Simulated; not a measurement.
# B3C2Y2, PBE: a self-consistent calculation at fixed positions

Program: an electronic-structure code (development build), plane waves with its own PAW datasets. The cell is strained, with displaced atoms. It was generated, and needn't be a real material.

## Input

Lengths are in Å, energies in eV and positions fractional. Keys for the starting density, mixing and convergence are left out.

```yaml
crystal:
  lattice:
    - [3.411272, 0.012399, -0.043132]
    - [1.680574, -7.074794, -0.061586]
    - [0.045995, -0.021113, -3.793609]
  atoms:
    - { symbol: B, position: [0.992672, 0.003847, 0.98649] }
    - { symbol: C, position: [0.109279, 0.789538, 0.983977] }
    - { symbol: C, position: [0.90337, 0.22134, 0.016433] }
    - { symbol: B, position: [0.216872, 0.570502, 0.013571] }
    - { symbol: B, position: [0.797225, 0.43537, 0.978918] }
    - { symbol: "Y", position: [0.39022, 0.261998, 0.507725] }
    - { symbol: "Y", position: [0.636093, 0.732642, 0.501047] }
kpoints:
  mp_grid: { grid: [5, 3, 5], shift: [0.5, 0.0, 0.0] }
magnetization:
  spin_polarized: false
scf:
  occupations: { method: fermi_dirac }
  lower_state_search: "off"
hamiltonian:
  pseudopotentials: { kind: paw }
  xc: pbe
basis:
  ecutwfc: 420
```

## Result

- Free energy: -8670.0503 eV per cell, -1238.5786 eV per atom (its zero depends on the PAW datasets)
- Energy extrapolated to zero smearing: -8670.0131 eV per cell
- Valence electrons: 39
- k-points at the start of the run: 38
- Spin: not polarised

Electrons near each atom are the smooth valence density's integral over a sphere (radii in Å: B 1.15, C 1.06, Y 1.40). The spheres may overlap, only waves up to 11 Å⁻¹ are summed, and the values aren't ionic charges.

| Atom | Electrons |
|---|---|
| B 1 | 3.27 |
| C 2 | 4.13 |
| C 3 | 4.15 |
| B 4 | 3.12 |
| B 5 | 3.18 |
| Y 6 | 8.95 |
| Y 7 | 8.96 |

Long-wave Fourier components of the smooth valence density, as its integral over the cell times exp(-iG·r), in electrons:

| h k l | d, Å | Re | Im |
|---|---|---|---|
| 0 1 0 | 7.080 | -2.39 | -0.05 |
| 0 0 1 | 3.792 | -1.94 | 0.61 |
| 0 2 0 | 3.540 | -13.4 | -0.23 |
| 0 1 1 | 3.359 | 0.82 | 0.04 |
| 0 1 -1 | 3.328 | 1.11 | -0.06 |
| 1 0 0 | 3.321 | -1.78 | 0.57 |
| 1 1 0 | 3.310 | -1.22 | 0.18 |
| 1 -1 0 | 2.774 | 5.10 | -0.60 |
| 1 2 0 | 2.755 | 5.68 | -0.06 |
| 0 2 1 | 2.603 | 6.95 | 0.36 |
| 0 2 -1 | 2.573 | 7.59 | 0.53 |
| 1 1 1 | 2.527 | 9.30 | -0.62 |
| 1 0 1 | 2.526 | 10.6 | -0.70 |
| 1 0 -1 | 2.472 | 10.0 | -0.49 |

This state isn't known to be the ground state.
